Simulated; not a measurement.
# F6ZnNb, PBE: a self-consistent calculation at fixed positions

Program: an electronic-structure code (development build), plane waves with its own PAW datasets. The cell is a known structure type with other elements put in, at an estimated volume. It was generated, and needn't be a real material.

## Input

Lengths are in Å, energies in eV and positions fractional. Keys for the starting density, mixing and convergence are left out.

```yaml
crystal:
  lattice:
    - [2.728782, 4.726384, 0.0]
    - [-2.728782, 4.726384, 0.0]
    - [0.0, -3.150923, 4.770618]
  atoms:
    - { symbol: F, position: [0.3557, 0.1713, 0.2649] }
    - { symbol: F, position: [0.7379, 0.3557, 0.2649] }
    - { symbol: F, position: [0.1713, 0.7379, 0.2649] }
    - { symbol: F, position: [0.6443, 0.8287, 0.7351] }
    - { symbol: F, position: [0.2621, 0.6443, 0.7351] }
    - { symbol: F, position: [0.8287, 0.2621, 0.7351] }
    - { symbol: Zn, position: [0.0, 0.0, 0.0] }
    - { symbol: Nb, position: [0.5, 0.5, 0.5], spin: 1.0 }
kpoints:
  mp_grid: { grid: [4, 4, 4], shift: [0.0, 0.0, 0.0] }
magnetization:
  spin_polarized: true
scf:
  occupations: { method: fermi_dirac }
hamiltonian:
  pseudopotentials: { kind: paw }
  xc: pbe
basis:
  ecutwfc: 420
```

## Result

- Free energy: -12726.2861 eV per cell, -1590.7858 eV per atom (its zero depends on the PAW datasets)
- Energy extrapolated to zero smearing: -12726.2082 eV per cell
- Valence electrons: 67
- k-points at the start of the run: 36 (the crystal's symmetry wasn't imposed)
- Spin: collinear
- Total spin moment of the cell: about 1.0 μB

Electrons near each atom are the smooth valence density's integral over a sphere (radii in Å: F 0.96, Zn 1.40, Nb 1.40). The spheres may overlap, only waves up to 11 Å⁻¹ are summed, and the values aren't ionic charges. The spin moments are the program's own, from other spheres that don't overlap.

| Atom | Electrons | Spin moment, μB |
|---|---|---|
| F 1 | 6.75 | 0.01 |
| F 2 | 6.75 | 0.01 |
| F 3 | 6.75 | 0.01 |
| F 4 | 6.75 | 0.01 |
| F 5 | 6.75 | 0.01 |
| F 6 | 6.75 | 0.01 |
| Zn 7 | 10.99 | 0.02 |
| Nb 8 | 12.19 | 0.43 |

Long-wave Fourier components of the smooth valence density, as the integral over the cell of the density times exp(-iG·r), in electrons:

| h k l | d, Å | Re | Im |
|---|---|---|---|
| 0 0 1 | 4.771 | -3.08 | 0.00 |
| 0 1 0 | 4.488 | -2.08 | 0.00 |
| 1 0 0 | 4.488 | -2.08 | 0.00 |
| 1 1 -1 | 4.488 | -2.08 | 0.00 |
| 0 1 -1 | 3.944 | 26.1 | 0.00 |
| 1 0 -1 | 3.944 | 26.1 | 0.00 |
| 1 1 0 | 3.944 | 26.1 | 0.00 |
| 0 1 1 | 2.853 | 7.55 | 0.00 |
| 1 0 1 | 2.853 | 7.55 | 0.00 |
| 1 1 -2 | 2.853 | 7.55 | 0.00 |
| 1 -1 0 | 2.729 | 0.97 | 0.00 |
| 1 2 -1 | 2.729 | 0.97 | 0.00 |
| 2 1 -1 | 2.729 | 0.97 | 0.00 |
| 0 1 -2 | 2.448 | 3.06 | 0.00 |

This state isn't known to be the ground state.
